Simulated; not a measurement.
# Cs3Se2S8H, a composed functional: a self-consistent calculation at fixed positions

Program: an electronic-structure code (development build), plane waves with its own PAW datasets. The cell is a known structure type with other elements put in, then strained and with its atoms displaced. It was generated, and needn't be a real material.

## Input

Lengths are in Å, energies in eV and positions fractional. Keys for the starting density, mixing and convergence are left out.

```yaml
crystal:
  lattice:
    - [6.098958, 3.418799, 0.074896]
    - [6.220373, -3.625966, 0.044977]
    - [3.563347, -0.097967, -8.469124]
  atoms:
    - { symbol: Cs, position: [0.037237, 0.974182, 0.979643] }
    - { symbol: Cs, position: [0.18419, 0.202451, 0.414962] }
    - { symbol: Cs, position: [0.80632, 0.784575, 0.594339] }
    - { symbol: Se, position: [0.455732, 0.432161, 0.764141] }
    - { symbol: Se, position: [0.591961, 0.556534, 0.199321] }
    - { symbol: S, position: [0.711453, 0.260434, 0.31021] }
    - { symbol: S, position: [0.721633, 0.295355, 0.716573] }
    - { symbol: S, position: [0.295289, 0.739822, 0.687994] }
    - { symbol: S, position: [0.276849, 0.721359, 0.313584] }
    - { symbol: S, position: [0.392091, 0.400466, 0.985262] }
    - { symbol: S, position: [0.5872, 0.629243, 0.005512] }
    - { symbol: S, position: [0.30107, 0.299104, 0.716634] }
    - { symbol: S, position: [0.715341, 0.717212, 0.264112] }
    - { symbol: H, position: [0.467763, 0.522788, 0.992709] }
kpoints:
  mp_grid: { grid: [3, 3, 2], shift: [0.0, 0.0, 0.0] }
magnetization:
  spin_polarized: false
scf:
  occupations: { method: fermi_dirac }
  lower_state_search: "off"
hamiltonian:
  pseudopotentials: { kind: paw }
  xc: { exchange: r2scan, correlation: pbe }
basis:
  ecutwfc: 500
```

## Result

- Free energy: -35263.2789 eV per cell, -2518.8056 eV per atom (its zero depends on the PAW datasets)
- Energy extrapolated to zero smearing: -35263.2789 eV per cell
- Valence electrons: 108
- k-points at the start of the run: 10
- Spin: not polarised

Electrons near each atom are the smooth valence density's integral over a sphere (radii in Å: Cs 1.40, Se 1.40, S 1.32, H 0.66). The spheres may overlap, only waves up to 11 Å⁻¹ are summed, and the values aren't ionic charges.

| Atom | Electrons |
|---|---|
| Cs 1 | 6.73 |
| Cs 2 | 6.71 |
| Cs 3 | 6.70 |
| Se 4 | 17.85 |
| Se 5 | 17.25 |
| S 6 | 5.82 |
| S 7 | 7.34 |
| S 8 | 5.86 |
| S 9 | 5.64 |
| S 10 | 6.22 |
| S 11 | 6.82 |
| S 12 | 5.68 |
| S 13 | 5.55 |
| H 14 | 1.02 |

Long-wave Fourier components of the smooth valence density, as its integral over the cell times exp(-iG·r), in electrons:

| h k l | d, Å | Re | Im |
|---|---|---|---|
| 0 0 1 | 8.503 | 3.46 | 2.38 |
| 0 1 0 | 6.067 | -30.0 | 1.51 |
| 1 0 0 | 5.917 | -29.8 | 1.76 |
| 1 1 1 | 5.872 | -10.5 | 1.14 |
| 1 1 0 | 5.699 | 28.9 | -3.11 |
| 0 1 1 | 5.514 | 5.08 | 1.53 |
| 1 0 1 | 5.354 | 4.90 | -1.06 |
| 0 1 -1 | 4.513 | -20.2 | 3.03 |
| 1 0 -1 | 4.476 | -21.7 | 3.92 |
| 1 1 2 | 4.269 | -20.0 | 0.29 |
| 0 0 2 | 4.252 | -25.0 | -3.47 |
| 1 1 -1 | 4.074 | 35.7 | -5.69 |
| 0 1 2 | 3.885 | 33.5 | 8.78 |
| 1 0 2 | 3.811 | 32.7 | 0.07 |

This state isn't known to be the ground state.
